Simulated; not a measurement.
# F6Ba2MoTe, r2SCAN: a self-consistent calculation at fixed positions

Program: an electronic-structure code (development build), plane waves with its own PAW datasets. The cell is a known structure type with other elements put in, at an estimated volume. It was generated, and needn't be a real material.

## Input

Lengths are in Å, energies in eV and positions fractional. Keys for the starting density, mixing and convergence are left out.

```yaml
crystal:
  lattice:
    - [0.0, 4.442545, 4.442545]
    - [4.442545, 0.0, 4.442545]
    - [4.442545, 4.442545, 0.0]
  atoms:
    - { symbol: F, position: [0.7386, 0.2614, 0.2614] }
    - { symbol: F, position: [0.2614, 0.7386, 0.2614] }
    - { symbol: F, position: [0.2614, 0.7386, 0.7386] }
    - { symbol: F, position: [0.7386, 0.2614, 0.7386] }
    - { symbol: F, position: [0.2614, 0.2614, 0.7386] }
    - { symbol: F, position: [0.7386, 0.7386, 0.2614] }
    - { symbol: Ba, position: [0.25, 0.25, 0.25] }
    - { symbol: Ba, position: [0.75, 0.75, 0.75] }
    - { symbol: Mo, position: [0.5, 0.5, 0.5] }
    - { symbol: Te, position: [0.0, 0.0, 0.0] }
kpoints:
  mp_grid: { grid: [4, 4, 4], shift: [0.0, 0.0, 0.0] }
magnetization:
  spin_polarized: false
scf:
  occupations: { method: fermi_dirac }
  lower_state_search: "off"
hamiltonian:
  pseudopotentials: { kind: paw }
  xc: r2scan
basis:
  ecutwfc: 500
```

## Result

- Free energy: -28752.0400 eV per cell, -2875.2040 eV per atom (its zero depends on the PAW datasets)
- Energy extrapolated to zero smearing: -28751.8768 eV per cell
- Valence electrons: 92
- k-points at the start of the run: 8
- Spin: not polarised

Electrons near each atom are the smooth valence density's integral over a sphere (radii in Å: F 0.96, Ba 1.40, Mo 1.40, Te 1.40). The spheres may overlap, only waves up to 11 Å⁻¹ are summed, and the values aren't ionic charges.

| Atom | Electrons |
|---|---|
| F 1 | 6.74 |
| F 2 | 6.74 |
| F 3 | 6.74 |
| F 4 | 6.74 |
| F 5 | 6.74 |
| F 6 | 6.74 |
| Ba 7 | 7.30 |
| Ba 8 | 7.30 |
| Mo 9 | 12.75 |
| Te 10 | 14.17 |

Long-wave Fourier components of the smooth valence density, as its integral over the cell times exp(-iG·r), in electrons:

| h k l | d, Å | Re | Im |
|---|---|---|---|
| 0 1 0 | 5.130 | -0.83 | 0.00 |
| 1 0 0 | 5.130 | -0.83 | 0.00 |
| 0 0 1 | 5.130 | -0.83 | 0.00 |
| 1 1 1 | 5.130 | -0.83 | 0.00 |
| 0 1 1 | 4.442 | 24.0 | 0.00 |
| 1 0 1 | 4.442 | 24.0 | 0.00 |
| 1 1 0 | 4.442 | 24.0 | 0.00 |
| 1 -1 0 | 3.141 | 14.2 | 0.00 |
| 0 1 -1 | 3.141 | 14.2 | 0.00 |
| 1 0 -1 | 3.141 | 14.2 | 0.00 |
| 1 2 1 | 3.141 | 14.2 | 0.00 |
| 2 1 1 | 3.141 | 14.2 | 0.00 |
| 1 1 2 | 3.141 | 14.2 | 0.00 |
| 0 1 2 | 2.679 | 2.28 | 0.00 |

This state isn't known to be the ground state.
